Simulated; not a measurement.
# I4Be2Cd, a composed functional: a self-consistent calculation at fixed positions

Program: an electronic-structure code (development build), plane waves with its own PAW datasets. The cell is a crystal's, with a point defect. It was generated, and needn't be a real material.

## Input

Lengths are in Å, energies in eV and positions fractional. Keys for the starting density, mixing and convergence are left out.

```yaml
crystal:
  lattice:
    - [0.028901, 0.0952, 6.375841]
    - [6.084909, -0.101243, 0.028853]
    - [2.932929, 5.828354, -3.084241]
  atoms:
    - { symbol: I, position: [0.114311, 0.127015, 0.254442] }
    - { symbol: I, position: [0.858285, 0.892296, 0.763948] }
    - { symbol: I, position: [0.40495, 0.316086, 0.759843] }
    - { symbol: I, position: [0.645246, 0.643042, 0.248947] }
    - { symbol: Be, position: [0.256018, 0.002571, 0.014119] }
    - { symbol: Be, position: [0.746874, 0.016772, 0.997373] }
    - { symbol: Cd, position: [0.851312, 0.355005, 0.751253] }
kpoints:
  mp_grid: { grid: [2, 2, 2], shift: [0, 0, 0] }
magnetization:
  spin_polarized: false
scf:
  occupations: { method: fermi_dirac }
hamiltonian:
  pseudopotentials: { kind: paw }
  xc:
    exchange: pbe
    correlation: pbe
    exx: { coeff: 0.179, omega: 0.271 }
basis:
  ecutwfc: 420
```

## Result

The hybrid ran on the mesh above. Its free energy and density were then corrected to a 3×4×3 mesh, by adding the change that a PBE run showed between the two meshes.

- Free energy: -38507.4430 eV per cell, -5501.0633 eV per atom (its zero depends on the PAW datasets)
- Valence electrons: 92
- k-points at the start of the run: 8
- Spin: not polarised

Electrons near each atom are the smooth valence density's integral over a sphere (radii in Å: I 1.40, Be 1.31, Cd 1.40). The spheres may overlap, only waves up to 11 Å⁻¹ are summed, and the values aren't ionic charges.

| Atom | Electrons |
|---|---|
| I 1 | 15.10 |
| I 2 | 15.15 |
| I 3 | 15.16 |
| I 4 | 15.10 |
| Be 5 | 1.43 |
| Be 6 | 1.87 |
| Cd 7 | 18.91 |

Long-wave Fourier components of the smooth valence density, as its integral over the cell times exp(-iG·r), in electrons:

| h k l | d, Å | Re | Im |
|---|---|---|---|
| 0 0 1 | 5.922 | 4.77 | 17.7 |
| 1 0 0 | 5.685 | 9.63 | 19.2 |
| 1 0 -1 | 5.543 | 15.1 | -4.62 |
| 0 1 0 | 5.484 | -1.77 | -17.1 |
| 0 1 1 | 5.340 | 21.3 | -6.48 |
| 1 1 0 | 4.422 | -0.25 | -15.6 |
| 1 -1 -1 | 4.378 | -3.98 | 18.5 |
| 1 -1 0 | 3.598 | 29.3 | -3.20 |
| 1 1 -1 | 3.548 | 30.9 | -2.22 |
| 1 1 1 | 3.538 | -31.1 | 6.01 |
| 1 -1 -2 | 3.448 | -28.3 | -0.14 |
| 1 0 1 | 3.403 | -12.9 | 5.69 |
| 0 1 -1 | 3.362 | -14.3 | 5.52 |
| 1 0 -2 | 3.312 | -7.37 | -16.0 |

This state isn't known to be the ground state.
